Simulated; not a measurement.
# S8Mo6Ce, a composed functional: a self-consistent calculation at fixed positions

Program: an electronic-structure code (development build), plane waves with its own PAW datasets. The cell is a known structure type with other elements put in, at an estimated volume. It was generated, and needn't be a real material.

## Input

Lengths are in Å, energies in eV and positions fractional. Keys for the starting density, mixing and convergence are left out.

```yaml
crystal:
  lattice:
    - [6.6423141, 0.0, 0.0]
    - [0.07256637, 6.64191542, 0.0]
    - [0.07256637, 0.07178013, 6.64152786]
  atoms:
    - { symbol: S, position: [0.2397, 0.2397, 0.2397] }
    - { symbol: S, position: [0.7603, 0.7603, 0.7603] }
    - { symbol: S, position: [0.3772, 0.1266, 0.7468] }
    - { symbol: S, position: [0.7468, 0.3772, 0.1266] }
    - { symbol: S, position: [0.1266, 0.7468, 0.3772] }
    - { symbol: S, position: [0.6228, 0.8734, 0.2532] }
    - { symbol: S, position: [0.2532, 0.6228, 0.8734] }
    - { symbol: S, position: [0.8734, 0.2532, 0.6228] }
    - { symbol: Mo, position: [0.225, 0.41815, 0.56046] }
    - { symbol: Mo, position: [0.56046, 0.225, 0.41815] }
    - { symbol: Mo, position: [0.41815, 0.56046, 0.225] }
    - { symbol: Mo, position: [0.775, 0.58185, 0.43954] }
    - { symbol: Mo, position: [0.43954, 0.775, 0.58185] }
    - { symbol: Mo, position: [0.58185, 0.43954, 0.775] }
    - { symbol: Ce, position: [0.0, 0.0, 0.0] }
kpoints:
  mp_grid: { grid: [3, 3, 3], shift: [0.0, 0.0, 0.0] }
magnetization:
  spin_polarized: false
scf:
  occupations: { method: fermi_dirac, width: 0.0221 }
  lower_state_search: "off"
hamiltonian:
  pseudopotentials: { kind: paw }
  xc: { exchange: slater, correlation: lda }
basis:
  ecutwfc: 420
```

## Result

- Free energy: -42425.0642 eV per cell, -2828.3376 eV per atom (its zero depends on the PAW datasets)
- Energy extrapolated to zero smearing: -42425.0613 eV per cell
- Valence electrons: 144
- k-points at the start of the run: 6
- Spin: not polarised

Electrons near each atom are the smooth valence density's integral over a sphere (radii in Å: S 1.32, Mo 1.40, Ce 1.40). The spheres may overlap, only waves up to 11 Å⁻¹ are summed, and the values aren't ionic charges.

| Atom | Electrons |
|---|---|
| S 1 | 5.49 |
| S 2 | 5.49 |
| S 3 | 5.42 |
| S 4 | 5.42 |
| S 5 | 5.42 |
| S 6 | 5.42 |
| S 7 | 5.42 |
| S 8 | 5.42 |
| Mo 9 | 12.82 |
| Mo 10 | 12.82 |
| Mo 11 | 12.82 |
| Mo 12 | 12.82 |
| Mo 13 | 12.82 |
| Mo 14 | 12.82 |
| Ce 15 | 9.20 |

Long-wave Fourier components of the smooth valence density, as its integral over the cell times exp(-iG·r), in electrons:

| h k l | d, Å | Re | Im |
|---|---|---|---|
| 0 0 1 | 6.641 | -30.4 | 0.00 |
| 0 1 0 | 6.641 | -30.4 | 0.00 |
| 1 0 0 | 6.641 | -30.4 | 0.00 |
| 0 1 1 | 4.722 | 15.5 | 0.00 |
| 1 0 1 | 4.722 | 15.5 | 0.00 |
| 1 1 0 | 4.722 | 15.5 | 0.00 |
| 0 1 -1 | 4.671 | 14.3 | 0.00 |
| 1 0 -1 | 4.671 | 14.3 | 0.00 |
| 1 -1 0 | 4.671 | 14.3 | 0.00 |
| 1 1 1 | 3.877 | 21.0 | 0.00 |
| 1 -1 -1 | 3.821 | 10.9 | 0.00 |
| 1 1 -1 | 3.821 | 10.9 | 0.00 |
| 1 -1 1 | 3.821 | 10.9 | 0.00 |
| 0 0 2 | 3.321 | -1.83 | 0.00 |

This state isn't known to be the ground state.
